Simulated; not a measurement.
# Cu2C2O6, PBE +U: a self-consistent calculation at fixed positions

Program: an electronic-structure code (development build), plane waves with its own PAW datasets. The cell is a known structure type with other elements put in, at an estimated volume. It was generated, and needn't be a real material.

## Input

Lengths are in Å, energies in eV and positions fractional. Keys for the starting density, mixing and convergence are left out.

```yaml
crystal:
  lattice:
    - [4.740728, 0.0, 0.0]
    - [-2.370364, 4.105598, 0.0]
    - [-2.370364, 1.368533, 5.074445]
  symmetry: { detect: false, time_reversal: true }
  atoms:
    - { symbol: Cu, position: [0.0, 0.0, 0.0], spin: 1.0 }
    - { symbol: Cu, position: [0.5, 0.5, 0.5], spin: 1.0 }
    - { symbol: C, position: [0.25, 0.75, 0.75] }
    - { symbol: C, position: [0.75, 0.25, 0.25] }
    - { symbol: O, position: [0.5261, 0.75, 0.75] }
    - { symbol: O, position: [0.25, 0.0261, 0.75] }
    - { symbol: O, position: [0.9739, 0.4739, 0.75] }
    - { symbol: O, position: [0.4739, 0.25, 0.25] }
    - { symbol: O, position: [0.75, 0.9739, 0.25] }
    - { symbol: O, position: [0.0261, 0.5261, 0.25] }
kpoints:
  mp_grid: { grid: [5, 5, 4], shift: [0.5, 0.5, 0.0] }
magnetization:
  spin_polarized: true
scf:
  occupations: { method: fermi_dirac }
  lower_state_search: standard
hamiltonian:
  pseudopotentials: { kind: paw }
  xc: pbe
  hubbard:
    projectors: all-electron-ortho-atomic
    sites: [{ species: Cu, l: d, u_eff: 5.03 }]
    double_counting: amf
basis:
  ecutwfc: 420
```

## Result

- Free energy: -17153.2961 eV per cell, -1715.3296 eV per atom (its zero depends on the PAW datasets)
- Energy extrapolated to zero smearing: -17153.2960 eV per cell
- Valence electrons: 82
- k-points at the start of the run: 51
- Spin: collinear
- Total spin moment of the cell: about 0.0 μB

Electrons near each atom are the smooth valence density's integral over a sphere (radii in Å: Cu 1.40, C 1.06, O 0.95). The spheres may overlap, only waves up to 11 Å⁻¹ are summed, and the values aren't ionic charges. The spin moments are the program's own, from other spheres that don't overlap.

| Atom | Electrons | Spin moment, μB |
|---|---|---|
| Cu 1 | 18.28 | 0.85 |
| Cu 2 | 18.28 | -0.85 |
| C 3 | 5.69 | 0.00 |
| C 4 | 5.69 | 0.00 |
| O 5 | 5.92 | 0.02 |
| O 6 | 5.92 | -0.02 |
| O 7 | 5.92 | 0.00 |
| O 8 | 5.92 | 0.02 |
| O 9 | 5.92 | -0.02 |
| O 10 | 5.92 | 0.00 |

Long-wave Fourier components of the smooth valence density, as the integral over the cell of the density times exp(-iG·r), in electrons:

| h k l | d, Å | Re | Im |
|---|---|---|---|
| 0 1 0 | 3.964 | -0.03 | 0.00 |
| 1 0 0 | 3.964 | 0.03 | 0.00 |
| 0 1 1 | 3.614 | 19.4 | 0.00 |
| 1 0 -1 | 3.614 | 19.4 | 0.00 |
| 1 -1 0 | 3.614 | 19.4 | 0.00 |
| 0 1 -1 | 2.791 | 37.1 | 0.00 |
| 1 0 1 | 2.791 | 37.1 | 0.00 |
| 1 -1 -2 | 2.791 | 37.0 | 0.00 |
| 0 0 2 | 2.537 | -0.46 | 0.00 |
| 0 1 2 | 2.446 | 0.10 | 0.00 |
| 1 0 -2 | 2.446 | -0.10 | 0.00 |
| 1 1 0 | 2.370 | 19.0 | 0.00 |
| 1 -2 -1 | 2.370 | 18.9 | 0.00 |
| 2 -1 -1 | 2.370 | 18.9 | 0.00 |

This state isn't known to be the ground state.
